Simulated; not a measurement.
# Mo2O6Ca2, LDA +U: a self-consistent calculation at fixed positions

Program: an electronic-structure code (development build), plane waves with its own PAW datasets. The cell is a known structure type with other elements put in, at an estimated volume. It was generated, and needn't be a real material.

## Input

Lengths are in Å, energies in eV and positions fractional. Keys for the starting density, mixing and convergence are left out.

```yaml
crystal:
  lattice:
    - [0.0, 4.09504651, 4.09504651]
    - [4.09504651, 0.0, 4.09504651]
    - [4.09504651, 4.09504651, 0.0]
  atoms:
    - { symbol: Mo, position: [0.0, 0.0, 0.0], spin: 2.0 }
    - { symbol: Mo, position: [0.5, 0.5, 0.5], spin: 2.0 }
    - { symbol: O, position: [0.75, 0.25, 0.25] }
    - { symbol: O, position: [0.25, 0.75, 0.75] }
    - { symbol: O, position: [0.25, 0.75, 0.25] }
    - { symbol: O, position: [0.75, 0.25, 0.75] }
    - { symbol: O, position: [0.25, 0.25, 0.75] }
    - { symbol: O, position: [0.75, 0.75, 0.25] }
    - { symbol: Ca, position: [0.25, 0.25, 0.25] }
    - { symbol: Ca, position: [0.75, 0.75, 0.75] }
kpoints:
  mp_grid: { grid: [4, 4, 4], shift: [0.0, 0.0, 0.0] }
magnetization:
  spin_polarized: true
scf:
  occupations: { method: fermi_dirac, width: 0.0947 }
  lower_state_search: full
hamiltonian:
  pseudopotentials: { kind: paw }
  xc: lda
  hubbard:
    projectors: all-electron-ortho-atomic
    sites: [{ species: Mo, l: d, u_eff: 2.72 }]
basis:
  ecutwfc: 420
```

## Result

- Free energy: -16563.9490 eV per cell, -1656.3949 eV per atom (its zero depends on the PAW datasets)
- Energy extrapolated to zero smearing: -16563.8879 eV per cell
- Valence electrons: 84
- k-points at the start of the run: 36 (the crystal's symmetry wasn't imposed)
- Spin: collinear
- Total spin moment of the cell: about 0.1 μB

Electrons near each atom are the smooth valence density's integral over a sphere (radii in Å: Mo 1.40, O 0.95, Ca 1.40). The spheres may overlap, only waves up to 11 Å⁻¹ are summed, and the values aren't ionic charges. The spin moments are the program's own, from other spheres that don't overlap.

| Atom | Electrons | Spin moment, μB |
|---|---|---|
| Mo 1 | 12.97 | -0.82 |
| Mo 2 | 12.97 | 0.92 |
| O 3 | 5.65 | -0.01 |
| O 4 | 5.65 | -0.01 |
| O 5 | 5.65 | -0.01 |
| O 6 | 5.65 | -0.01 |
| O 7 | 5.65 | -0.01 |
| O 8 | 5.65 | -0.01 |
| Ca 9 | 8.24 | 0.00 |
| Ca 10 | 8.24 | 0.00 |

Long-wave Fourier components of the smooth valence density, as the integral over the cell of the density times exp(-iG·r), in electrons:

| h k l | d, Å | Re | Im |
|---|---|---|---|
| 0 1 1 | 4.095 | 16.1 | 0.00 |
| 1 0 1 | 4.095 | 16.1 | 0.00 |
| 1 1 0 | 4.095 | 16.1 | 0.00 |
| 0 1 -1 | 2.896 | 16.6 | 0.00 |
| 1 0 -1 | 2.896 | 16.6 | 0.00 |
| 1 1 2 | 2.896 | 16.6 | 0.00 |
| 1 2 1 | 2.896 | 16.6 | 0.00 |
| 1 -1 0 | 2.896 | 16.6 | 0.00 |
| 2 1 1 | 2.896 | 16.6 | 0.00 |
| 0 1 2 | 2.469 | -0.04 | 0.00 |
| 0 2 1 | 2.469 | 0.03 | 0.00 |
| 1 2 0 | 2.469 | 0.03 | 0.00 |
| 1 -1 1 | 2.469 | 0.03 | 0.00 |
| 2 1 0 | 2.469 | -0.04 | 0.00 |

This state isn't known to be the ground state.
